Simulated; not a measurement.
# SCH4, BLYP: a self-consistent calculation at fixed positions

Program: an electronic-structure code (development build), plane waves with its own PAW datasets. The system is an isolated atom, molecule or cluster in a periodic box.

## Input

Lengths are in Å, energies in eV and positions fractional. Keys for the starting density, mixing and convergence are left out.

```yaml
crystal:
  lattice:
    - [11.364225, 0.0, 0.0]
    - [0.0, 11.634595, 0.0]
    - [0.0, 0.0, 10.987803]
  atoms:
    - { symbol: S, position: [0.520977075, 0.400475625, 0.545098295] }
    - { symbol: C, position: [0.518438268, 0.544238329, 0.475605171] }
    - { symbol: H, position: [0.403770671, 0.394387689, 0.582396885] }
    - { symbol: H, position: [0.596229329, 0.552982111, 0.4180463] }
    - { symbol: H, position: [0.438257961, 0.547691093, 0.417603115] }
    - { symbol: H, position: [0.513696891, 0.605612311, 0.544637938] }
kpoints:
  mp_grid: { grid: [1, 1, 1], shift: [0.0, 0.0, 0.0] }
magnetization:
  spin_polarized: false
scf:
  occupations: { method: fixed }
  lower_state_search: "off"
hamiltonian:
  pseudopotentials: { kind: paw }
  xc: blyp
basis:
  ecutwfc: 420
```

## Result

- Free energy: -1222.7506 eV per cell, -203.7918 eV per atom (its zero depends on the PAW datasets)
- Valence electrons: 14
- k-points at the start of the run: 1
- Spin: not polarised

Electrons near each atom are the smooth valence density's integral over a sphere (radii in Å: S 1.32, C 1.06, H 0.66). The spheres may overlap, only waves up to 11 Å⁻¹ are summed, and the values aren't ionic charges.

| Atom | Electrons |
|---|---|
| S 1 | 5.56 |
| C 2 | 4.49 |
| H 3 | 0.72 |
| H 4 | 0.87 |
| H 5 | 0.85 |
| H 6 | 0.94 |

Long-wave Fourier components of the smooth valence density, as its integral over the cell times exp(-iG·r), in electrons:

| h k l | d, Å | Re | Im |
|---|---|---|---|
| 0 1 0 | 11.635 | -11.6 | -1.78 |
| 1 0 0 | 11.364 | -12.9 | 0.97 |
| 0 0 1 | 10.988 | -12.6 | 0.81 |
| 1 1 0 | 8.130 | 10.6 | 0.76 |
| 1 -1 0 | 8.130 | 10.8 | -2.42 |
| 0 1 1 | 7.988 | 11.9 | 1.09 |
| 0 1 -1 | 7.988 | 9.08 | 1.92 |
| 1 0 1 | 7.899 | 11.8 | -1.66 |
| 1 0 -1 | 7.899 | 11.5 | -0.15 |
| 1 1 1 | 6.535 | -11.0 | -0.15 |
| 1 1 -1 | 6.535 | -8.26 | -0.99 |
| 1 -1 1 | 6.535 | -8.65 | 2.49 |
| 1 -1 -1 | 6.535 | -10.9 | 1.75 |
| 0 2 0 | 5.817 | 6.21 | 1.78 |

This state isn't known to be the ground state.
